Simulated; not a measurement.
# Y4Tl2, r2SCAN with spin-orbit coupling: a self-consistent calculation at fixed positions

Program: an electronic-structure code (development build), plane waves with its own PAW datasets. The cell is a known structure type with other elements put in, at an estimated volume. It was generated, and needn't be a real material.

## Input

Lengths are in Å, energies in eV and positions fractional. Keys for the starting density, mixing and convergence are left out.

```yaml
crystal:
  lattice:
    - [2.717703, 4.7072, 0.0]
    - [-2.717703, 4.7072, 0.0]
    - [0.0, 0.0, 6.711546]
  atoms:
    - { symbol: "Y", position: [0.0, 0.0, 0.0] }
    - { symbol: "Y", position: [0.0, 0.0, 0.5] }
    - { symbol: Tl, position: [0.3333, 0.3334, 0.25] }
    - { symbol: Tl, position: [0.6666, 0.6667, 0.75] }
    - { symbol: "Y", position: [0.3333, 0.3334, 0.75] }
    - { symbol: "Y", position: [0.6666, 0.6667, 0.25] }
kpoints:
  mp_grid: { grid: [4, 4, 3], shift: [0.0, 0.0, 0.5] }
magnetization:
  noncollinear: true
  spin_orbit: true
scf:
  occupations: { method: fermi_dirac }
hamiltonian:
  pseudopotentials: { kind: paw_fr }
  xc: r2scan
basis:
  ecutwfc: 500
```

## Result

- Free energy: -38274.2493 eV per cell, -6379.0415 eV per atom (its zero depends on the PAW datasets)
- Energy extrapolated to zero smearing: -38274.1459 eV per cell
- Valence electrons: 70
- k-points at the start of the run: 14
- Spin: spinor wavefunctions, with every site's spin moment under 0.01 μB

Electrons near each atom are the smooth valence density's integral over a sphere (radii in Å: Y 1.40, Tl 1.40). The spheres may overlap, only waves up to 11 Å⁻¹ are summed, and the values aren't ionic charges.

| Atom | Electrons |
|---|---|
| Y 1 | 8.83 |
| Y 2 | 8.83 |
| Tl 3 | 11.47 |
| Tl 4 | 11.47 |
| Y 5 | 8.80 |
| Y 6 | 8.80 |

Long-wave Fourier components of the smooth valence density, as its integral over the cell times exp(-iG·r), in electrons:

| h k l | d, Å | Re | Im |
|---|---|---|---|
| 1 1 0 | 4.707 | -2.17 | 0.00 |
| 0 1 0 | 4.707 | -2.18 | 0.01 |
| 1 0 0 | 4.707 | -2.18 | -0.01 |
| 1 1 1 | 3.854 | 3.69 | 0.00 |
| 1 1 -1 | 3.854 | -3.69 | 0.00 |
| 0 1 1 | 3.854 | -3.69 | 0.00 |
| 0 1 -1 | 3.854 | 3.69 | 0.00 |
| 1 0 1 | 3.854 | -3.69 | 0.00 |
| 1 0 -1 | 3.854 | 3.69 | 0.00 |
| 0 0 2 | 3.356 | -15.7 | 0.00 |
| 1 1 2 | 2.732 | 20.0 | 0.00 |
| 1 1 -2 | 2.732 | 20.0 | 0.00 |
| 0 1 2 | 2.732 | 20.0 | 0.00 |
| 0 1 -2 | 2.732 | 20.0 | 0.00 |

This state isn't known to be the ground state.
